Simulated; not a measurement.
# O6Ce2Cs4, r2SCAN: a self-consistent calculation at fixed positions

Program: an electronic-structure code (development build), plane waves with its own PAW datasets. The cell is a known structure type with other elements put in, at an estimated volume. It was generated, and needn't be a real material.

## Input

Lengths are in Å, energies in eV and positions fractional. Keys for the starting density, mixing and convergence are left out.

```yaml
crystal:
  lattice:
    - [5.732195, 3.859112, 0.0]
    - [5.732195, -3.859112, 0.0]
    - [0.0, 0.0, -6.423856]
  atoms:
    - { symbol: O, position: [0.1195, 0.1195, 0.0] }
    - { symbol: O, position: [0.8805, 0.8805, 0.5] }
    - { symbol: O, position: [0.8805, 0.8805, 0.0] }
    - { symbol: O, position: [0.1195, 0.1195, 0.5] }
    - { symbol: Ce, position: [0.0889, 0.9111, 0.75] }
    - { symbol: Ce, position: [0.9111, 0.0889, 0.25] }
    - { symbol: Cs, position: [0.4773, 0.1915, 0.75] }
    - { symbol: Cs, position: [0.5227, 0.8085, 0.25] }
    - { symbol: Cs, position: [0.8085, 0.5227, 0.75] }
    - { symbol: Cs, position: [0.1915, 0.4773, 0.25] }
    - { symbol: O, position: [0.35, 0.65, 0.818] }
    - { symbol: O, position: [0.65, 0.35, 0.318] }
kpoints:
  mp_grid: { grid: [3, 3, 3], shift: [0.0, 0.0, 0.5] }
magnetization:
  spin_polarized: false
scf:
  occupations: { method: gaussian, width: 0.0572 }
  lower_state_search: standard
hamiltonian:
  pseudopotentials: { kind: paw }
  xc: r2scan
basis:
  ecutwfc: 500
```

## Result

- Free energy: -39349.1080 eV per cell, -3279.0923 eV per atom (its zero depends on the PAW datasets)
- Energy extrapolated to zero smearing: -39349.1080 eV per cell
- Valence electrons: 96
- k-points at the start of the run: 8
- Spin: not polarised

Electrons near each atom are the smooth valence density's integral over a sphere (radii in Å: O 0.95, Ce 1.40, Cs 1.40). The spheres may overlap, only waves up to 11 Å⁻¹ are summed, and the values aren't ionic charges.

| Atom | Electrons |
|---|---|
| O 1 | 5.68 |
| O 2 | 5.68 |
| O 3 | 5.68 |
| O 4 | 5.68 |
| Ce 5 | 9.71 |
| Ce 6 | 9.71 |
| Cs 7 | 6.70 |
| Cs 8 | 6.70 |
| Cs 9 | 6.70 |
| Cs 10 | 6.70 |
| O 11 | 5.64 |
| O 12 | 5.64 |

Long-wave Fourier components of the smooth valence density, as its integral over the cell times exp(-iG·r), in electrons:

| h k l | d, Å | Re | Im |
|---|---|---|---|
| 0 1 0 | 6.402 | 17.4 | 0.00 |
| 1 0 0 | 6.402 | 17.4 | 0.00 |
| 1 1 0 | 5.732 | 18.4 | 0.00 |
| 0 1 1 | 4.535 | -7.73 | 3.81 |
| 0 1 -1 | 4.535 | 7.73 | 3.81 |
| 1 0 1 | 4.535 | 7.73 | -3.81 |
| 1 0 -1 | 4.535 | -7.73 | -3.81 |
| 1 -1 0 | 3.859 | 19.6 | 0.00 |
| 1 2 0 | 3.425 | 0.28 | 0.00 |
| 2 1 0 | 3.425 | 0.28 | 0.00 |
| 1 -1 1 | 3.308 | 15.0 | 3.90 |
| 1 -1 -1 | 3.308 | -15.0 | 3.90 |
| 0 0 2 | 3.212 | -10.8 | 7.29 |
| 0 2 0 | 3.201 | 4.29 | 0.00 |

This state isn't known to be the ground state.
